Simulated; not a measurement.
# AuGd2Si4Al6, r2SCAN: a self-consistent calculation at fixed positions

Program: an electronic-structure code (development build), plane waves with its own PAW datasets. The cell is strained, with displaced atoms. It was generated, and needn't be a real material.

## Input

Lengths are in Å, energies in eV and positions fractional. Keys for the starting density, mixing and convergence are left out.

```yaml
crystal:
  lattice:
    - [4.18457, 0.029083, 0.05138]
    - [-2.067099, 3.636641, -0.044889]
    - [-1.876342, 1.112969, 16.913377]
  atoms:
    - { symbol: Au, position: [0.022891, 0.979537, 0.001952] }
    - { symbol: Gd, position: [0.479538, 0.582012, 0.301983] }
    - { symbol: Gd, position: [0.617945, 0.443015, 0.69521] }
    - { symbol: Si, position: [0.133986, 0.868129, 0.406072] }
    - { symbol: Si, position: [0.902699, 0.14943, 0.586486] }
    - { symbol: Si, position: [0.727264, 0.300615, 0.194912] }
    - { symbol: Si, position: [0.23438, 0.672886, 0.800002] }
    - { symbol: Al, position: [0.779544, 0.154101, 0.438103] }
    - { symbol: Al, position: [0.192836, 0.798037, 0.549647] }
    - { symbol: Al, position: [0.617875, 0.345348, 0.0464] }
    - { symbol: Al, position: [0.394244, 0.69828, 0.96254] }
    - { symbol: Al, position: [0.042678, 0.910653, 0.159106] }
    - { symbol: Al, position: [0.936591, 0.040891, 0.833222] }
kpoints:
  mp_grid: { grid: [5, 5, 1], shift: [0.5, 0.5, 0.0] }
magnetization:
  spin_polarized: false
scf:
  occupations: { method: fermi_dirac }
  lower_state_search: standard
hamiltonian:
  pseudopotentials: { kind: paw }
  xc: r2scan
basis:
  ecutwfc: 500
```

## Result

- Free energy: -37642.6210 eV per cell, -2895.5862 eV per atom (its zero depends on the PAW datasets)
- Energy extrapolated to zero smearing: -37642.4909 eV per cell
- Valence electrons: 89
- k-points at the start of the run: 13
- Spin: not polarised

Electrons near each atom are the smooth valence density's integral over a sphere (radii in Å: Au 1.40, Gd 1.40, Si 1.40, Al 1.40). The spheres may overlap, only waves up to 11 Å⁻¹ are summed, and the values aren't ionic charges.

| Atom | Electrons |
|---|---|
| Au 1 | 18.36 |
| Gd 2 | 15.89 |
| Gd 3 | 15.87 |
| Si 4 | 3.61 |
| Si 5 | 3.54 |
| Si 6 | 3.57 |
| Si 7 | 3.51 |
| Al 8 | 2.23 |
| Al 9 | 2.23 |
| Al 10 | 2.56 |
| Al 11 | 2.39 |
| Al 12 | 2.20 |
| Al 13 | 2.12 |

Long-wave Fourier components of the smooth valence density, as its integral over the cell times exp(-iG·r), in electrons:

| h k l | d, Å | Re | Im |
|---|---|---|---|
| 0 0 1 | 16.941 | 6.21 | -0.73 |
| 0 0 2 | 8.470 | -4.93 | -0.99 |
| 0 0 3 | 5.647 | 34.8 | -0.81 |
| 0 0 4 | 4.235 | 19.3 | -0.92 |
| 1 0 0 | 3.647 | -4.21 | 4.67 |
| 0 1 0 | 3.644 | -6.04 | 3.75 |
| 0 1 1 | 3.608 | 25.3 | 0.27 |
| 1 0 -1 | 3.607 | 23.8 | -7.20 |
| 1 -1 -1 | 3.592 | -3.88 | 1.38 |
| 1 -1 0 | 3.585 | 24.3 | -7.38 |
| 1 0 1 | 3.525 | 10.2 | -0.46 |
| 0 1 -1 | 3.519 | 9.73 | 2.54 |
| 1 -1 -2 | 3.447 | 12.8 | -2.68 |
| 1 -1 1 | 3.429 | 20.8 | -6.45 |

This state isn't known to be the ground state.
